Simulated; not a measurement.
# NdCa7F16, r2SCAN +U: a self-consistent calculation at fixed positions

Program: an electronic-structure code (development build), plane waves with its own PAW datasets. The cell is a crystal's, with a point defect. It was generated, and needn't be a real material.

## Input

Lengths are in Å, energies in eV and positions fractional. Keys for the starting density, mixing and convergence are left out.

```yaml
crystal:
  lattice:
    - [0.0, 5.46215334, 5.46215334]
    - [5.46215334, 0.0, 5.46215334]
    - [5.46215334, 5.46215334, 0.0]
  atoms:
    - { symbol: Nd, position: [0.0, 0.0, 0.0], spin: 4.0 }
    - { symbol: Ca, position: [0.0, 0.0, 0.5] }
    - { symbol: Ca, position: [0.0, 0.5, 0.0] }
    - { symbol: Ca, position: [0.0, 0.5, 0.5] }
    - { symbol: Ca, position: [0.5, 0.0, 0.0] }
    - { symbol: Ca, position: [0.5, 0.0, 0.5] }
    - { symbol: Ca, position: [0.5, 0.5, 0.0] }
    - { symbol: Ca, position: [0.5, 0.5, 0.5] }
    - { symbol: F, position: [0.128256589, 0.128256589, 0.128256589] }
    - { symbol: F, position: [0.128256589, 0.128256589, 0.615230234] }
    - { symbol: F, position: [0.128256589, 0.615230234, 0.128256589] }
    - { symbol: F, position: [0.125, 0.625, 0.625] }
    - { symbol: F, position: [0.615230234, 0.128256589, 0.128256589] }
    - { symbol: F, position: [0.625, 0.125, 0.625] }
    - { symbol: F, position: [0.625, 0.625, 0.125] }
    - { symbol: F, position: [0.625, 0.625, 0.625] }
    - { symbol: F, position: [0.375, 0.375, 0.375] }
    - { symbol: F, position: [0.375, 0.375, 0.875] }
    - { symbol: F, position: [0.375, 0.875, 0.375] }
    - { symbol: F, position: [0.384769766, 0.871743411, 0.871743411] }
    - { symbol: F, position: [0.875, 0.375, 0.375] }
    - { symbol: F, position: [0.871743411, 0.384769766, 0.871743411] }
    - { symbol: F, position: [0.871743411, 0.871743411, 0.384769766] }
    - { symbol: F, position: [0.871743411, 0.871743411, 0.871743411] }
kpoints:
  mp_grid: { grid: [3, 3, 3], shift: [0.0, 0.0, 0.0] }
magnetization:
  spin_polarized: true
scf:
  occupations: { method: fermi_dirac }
hamiltonian:
  pseudopotentials: { kind: paw }
  xc: r2scan
  hubbard:
    projectors: all-electron-ortho-atomic
    sites: [{ species: Nd, l: f, u_eff: 6.92 }]
basis:
  ecutwfc: 500
```

## Result

- Free energy: -33107.0365 eV per cell, -1379.4599 eV per atom (its zero depends on the PAW datasets)
- Energy extrapolated to zero smearing: -33107.0364 eV per cell
- Valence electrons: 196
- k-points at the start of the run: 14 (the crystal's symmetry wasn't imposed)
- Spin: collinear
- Total spin moment of the cell: about 4.0 μB

Electrons near each atom are the smooth valence density's integral over a sphere (radii in Å: Nd 1.40, Ca 1.40, F 0.96). The spheres may overlap, only waves up to 11 Å⁻¹ are summed, and the values aren't ionic charges. The spin moments are the program's own, from other spheres that don't overlap.

| Atom | Electrons | Spin moment, μB |
|---|---|---|
| Nd 1 | 11.84 | 3.75 |
| Ca 2 | 8.50 | 0.00 |
| Ca 3 | 8.50 | 0.00 |
| Ca 4 | 8.50 | 0.00 |
| Ca 5 | 8.50 | 0.00 |
| Ca 6 | 8.50 | 0.00 |
| Ca 7 | 8.50 | 0.00 |
| Ca 8 | 8.49 | 0.00 |
| F 9 | 6.78 | 0.00 |
| F 10 | 6.78 | 0.00 |
| F 11 | 6.78 | 0.00 |
| F 12 | 6.77 | 0.00 |
| F 13 | 6.78 | 0.00 |
| F 14 | 6.77 | 0.00 |
| F 15 | 6.77 | 0.00 |
| F 16 | 6.77 | 0.00 |
| F 17 | 6.77 | 0.00 |
| F 18 | 6.77 | 0.00 |
| F 19 | 6.77 | 0.00 |
| F 20 | 6.78 | 0.00 |
| F 21 | 6.77 | 0.00 |
| F 22 | 6.78 | 0.00 |
| F 23 | 6.78 | 0.00 |
| F 24 | 6.78 | 0.00 |

Eigenvalues of the Hubbard occupation matrices (spin up; spin down):

- Nd 1 4f: 0.00 0.00 0.01 0.99 0.99 0.99 0.99; 0.00 0.00 0.00 0.00 0.00 0.00 0.01

Long-wave Fourier components of the smooth valence density, as its integral over the cell times exp(-iG·r), in electrons:

| h k l | d, Å | Re | Im |
|---|---|---|---|
| 0 0 1 | 6.307 | 1.95 | 0.00 |
| 0 1 0 | 6.307 | 1.96 | 0.00 |
| 1 0 0 | 6.307 | 1.95 | 0.00 |
| 1 1 1 | 6.307 | 1.95 | 0.00 |
| 0 1 1 | 5.462 | 0.70 | 0.00 |
| 1 0 1 | 5.462 | 0.70 | 0.00 |
| 1 1 0 | 5.462 | 0.70 | 0.00 |
| 0 1 -1 | 3.862 | 2.21 | 0.00 |
| 1 0 -1 | 3.862 | 2.20 | 0.00 |
| 1 1 2 | 3.862 | 2.20 | 0.00 |
| 1 -1 0 | 3.862 | 2.21 | 0.00 |
| 1 2 1 | 3.862 | 2.21 | 0.00 |
| 2 1 1 | 3.862 | 2.20 | 0.00 |
| 0 1 2 | 3.294 | 1.35 | 0.00 |

This state isn't known to be the ground state. An open f shell has many self-consistent states, and a run often ends in a higher one.
